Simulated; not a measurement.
# TbLi2Ga2, LDA: a self-consistent calculation at fixed positions

Program: an electronic-structure code (development build), plane waves with its own PAW datasets. The cell is a crystal's, with a point defect. It was generated, and needn't be a real material.

## Input

Lengths are in Å, energies in eV and positions fractional. Keys for the starting density, mixing and convergence are left out.

```yaml
crystal:
  lattice:
    - [2.365453, 4.065096, -0.000712]
    - [-2.38729, 4.077704, -0.007996]
    - [-2.372284, 1.358101, 4.909664]
  atoms:
    - { symbol: Tb, position: [0.412493, 0.194764, 0.199784] }
    - { symbol: Li, position: [0.619291, 0.769719, 0.829624] }
    - { symbol: Li, position: [0.003047, 0.999083, 0.981684] }
    - { symbol: Ga, position: [0.807396, 0.3891, 0.409982] }
    - { symbol: Ga, position: [0.198101, 0.614512, 0.58148] }
kpoints:
  mp_grid: { grid: [5, 5, 4], shift: [0.5, 0.5, 0.5] }
magnetization:
  spin_polarized: false
scf:
  occupations: { method: fermi_dirac }
  lower_state_search: "off"
hamiltonian:
  pseudopotentials: { kind: paw }
  xc: lda
basis:
  ecutwfc: 420
```

## Result

- Free energy: -17547.6201 eV per cell, -3509.5240 eV per atom (its zero depends on the PAW datasets)
- Energy extrapolated to zero smearing: -17547.1808 eV per cell
- Valence electrons: 51
- k-points at the start of the run: 50
- Spin: not polarised

Electrons near each atom are the smooth valence density's integral over a sphere (radii in Å: Tb 1.40, Li 1.40, Ga 1.40). The spheres may overlap, only waves up to 11 Å⁻¹ are summed, and the values aren't ionic charges.

| Atom | Electrons |
|---|---|
| Tb 1 | 16.97 |
| Li 2 | 2.66 |
| Li 3 | 2.67 |
| Ga 4 | 12.01 |
| Ga 5 | 11.94 |

Long-wave Fourier components of the smooth valence density, as its integral over the cell times exp(-iG·r), in electrons:

| h k l | d, Å | Re | Im |
|---|---|---|---|
| 0 0 1 | 4.915 | -10.9 | -12.8 |
| 0 1 1 | 3.959 | -3.99 | -6.96 |
| 1 0 0 | 3.947 | -4.30 | -5.97 |
| 1 1 0 | 3.927 | -2.94 | 7.05 |
| 0 1 0 | 3.598 | -8.46 | -10.2 |
| 1 0 -1 | 3.578 | -9.85 | -10.4 |
| 1 1 1 | 3.561 | -8.66 | 10.5 |
| 1 0 1 | 2.742 | -4.82 | 6.67 |
| 0 1 2 | 2.740 | -5.19 | 5.86 |
| 1 1 -1 | 2.735 | -5.97 | -5.69 |
| 0 0 2 | 2.457 | 0.09 | -3.61 |
| 0 1 -1 | 2.401 | 28.2 | 0.16 |
| 1 0 -2 | 2.391 | 28.1 | -1.85 |
| 1 1 2 | 2.386 | 28.2 | -0.17 |

This state isn't known to be the ground state.
